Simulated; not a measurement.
# Se2, PBE: a self-consistent calculation at fixed positions

Program: an electronic-structure code (development build), plane waves with its own PAW datasets. The system is an isolated atom, molecule or cluster in a periodic box.

## Input

Lengths are in Å, energies in eV and positions fractional. Keys for the starting density, mixing and convergence are left out.

```yaml
crystal:
  lattice:
    - [9.092695, 0.0, 0.0]
    - [0.0, 8.238402, 0.0]
    - [0.0, 0.0, 8.560581]
  atoms:
    - { symbol: Se, position: [0.387598, 0.351756, 0.716622] }
    - { symbol: Se, position: [0.57422, 0.100799, 0.714538] }
kpoints:
  mp_grid: { grid: [1, 1, 1], shift: [0.0, 0.0, 0.0] }
magnetization:
  spin_polarized: false
scf:
  occupations: { method: fermi_dirac }
  lower_state_search: "off"
hamiltonian:
  pseudopotentials: { kind: paw }
  xc: pbe
basis:
  ecutwfc: 420
```

## Result

- Free energy: -10935.5006 eV per cell, -5467.7503 eV per atom (its zero depends on the PAW datasets)
- Energy extrapolated to zero smearing: -10935.3620 eV per cell
- Valence electrons: 32
- k-points at the start of the run: 1
- Spin: not polarised

Electrons near each atom are the smooth valence density's integral over a sphere (radii in Å: Se 1.40). The spheres may overlap, only waves up to 11 Å⁻¹ are summed, and the values aren't ionic charges.

| Atom | Electrons |
|---|---|
| Se 1 | 14.52 |
| Se 2 | 14.52 |

Long-wave Fourier components of the smooth valence density, as its integral over the cell times exp(-iG·r), in electrons:

| h k l | d, Å | Re | Im |
|---|---|---|---|
| 1 0 0 | 9.093 | -25.2 | -3.03 |
| 0 0 1 | 8.561 | -6.46 | 29.4 |
| 0 1 0 | 8.238 | 3.16 | -21.0 |
| 1 0 1 | 6.233 | 7.93 | -22.7 |
| 1 0 -1 | 6.233 | 2.29 | 23.7 |
| 1 1 0 | 6.105 | -7.42 | 26.9 |
| 1 -1 0 | 6.105 | -0.17 | -5.74 |
| 0 1 1 | 5.936 | 18.6 | 7.13 |
| 0 1 -1 | 5.936 | -20.2 | 1.36 |
| 1 1 1 | 4.971 | -23.4 | -12.3 |
| 1 1 -1 | 4.971 | 26.5 | 1.40 |
| 1 -1 1 | 4.971 | 5.50 | 1.04 |
| 1 -1 -1 | 4.971 | -5.10 | 1.28 |
| 2 0 0 | 4.546 | 10.0 | 2.45 |

This state isn't known to be the ground state.
